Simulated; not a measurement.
# Ce2S2F2, HSE06: a self-consistent calculation at fixed positions

Program: an electronic-structure code (development build), plane waves with its own PAW datasets. The cell is a known structure type with other elements put in, at an estimated volume. It was generated, and needn't be a real material.

## Input

Lengths are in Å, energies in eV and positions fractional. Keys for the starting density, mixing and convergence are left out.

```yaml
crystal:
  lattice:
    - [4.002717, 0.0, 0.0]
    - [0.0, 4.002717, 0.0]
    - [0.0, 0.0, 6.932943]
  atoms:
    - { symbol: Ce, position: [0.25, 0.25, 0.23005], spin: 1.0 }
    - { symbol: Ce, position: [0.75, 0.75, 0.76995], spin: -1.0 }
    - { symbol: S, position: [0.25, 0.25, 0.6504], spin: 0.0 }
    - { symbol: S, position: [0.75, 0.75, 0.3496], spin: 0.0 }
    - { symbol: F, position: [0.75, 0.25, 0.0], spin: 0.0 }
    - { symbol: F, position: [0.25, 0.75, 0.0], spin: 0.0 }
kpoints:
  mp_grid: { grid: [5, 5, 3], shift: [0, 0, 0] }
magnetization:
  spin_polarized: true
scf:
  occupations: { method: fermi_dirac, width: 0.0676 }
hamiltonian:
  pseudopotentials: { kind: paw }
  xc: hse06
basis:
  ecutwfc: 420
```

## Result

- Free energy: -16593.2887 eV per cell, -2765.5481 eV per atom (its zero depends on the PAW datasets)
- Energy extrapolated to zero smearing: -16593.2887 eV per cell
- Valence electrons: 50
- k-points at the start of the run: 12
- Spin: collinear
- Total spin moment of the cell: about 0.0 μB

Electrons near each atom are the smooth valence density's integral over a sphere (radii in Å: Ce 1.40, S 1.32, F 0.96). The spheres may overlap, only waves up to 11 Å⁻¹ are summed, and the values aren't ionic charges. The spin moments are the program's own, from other spheres that don't overlap.

| Atom | Electrons | Spin moment, μB |
|---|---|---|
| Ce 1 | 9.17 | 0.96 |
| Ce 2 | 9.17 | -0.96 |
| S 3 | 5.45 | 0.01 |
| S 4 | 5.45 | -0.01 |
| F 5 | 6.76 | 0.00 |
| F 6 | 6.76 | 0.00 |

Long-wave Fourier components of the smooth valence density, as its integral over the cell times exp(-iG·r), in electrons:

| h k l | d, Å | Re | Im |
|---|---|---|---|
| 0 0 1 | 6.933 | 9.62 | 0.00 |
| 0 0 2 | 3.466 | -1.35 | 0.00 |
| 0 1 1 | 3.466 | -5.71 | 0.00 |
| 0 1 -1 | 3.466 | 5.71 | 0.00 |
| 1 0 1 | 3.466 | -5.71 | 0.00 |
| 1 0 -1 | 3.466 | 5.71 | 0.00 |
| 1 1 0 | 2.830 | -2.43 | 0.00 |
| 1 -1 0 | 2.830 | 2.45 | 0.00 |
| 0 1 2 | 2.620 | -5.62 | 0.00 |
| 0 1 -2 | 2.620 | 5.62 | 0.00 |
| 1 0 2 | 2.620 | -5.62 | 0.00 |
| 1 0 -2 | 2.620 | 5.62 | 0.00 |
| 1 1 1 | 2.620 | 11.7 | 0.00 |
| 1 1 -1 | 2.620 | 11.7 | 0.00 |

This state isn't known to be the ground state. A hybrid can settle in a wrong state on a partly filled d or f shell, so these values are doubtful.
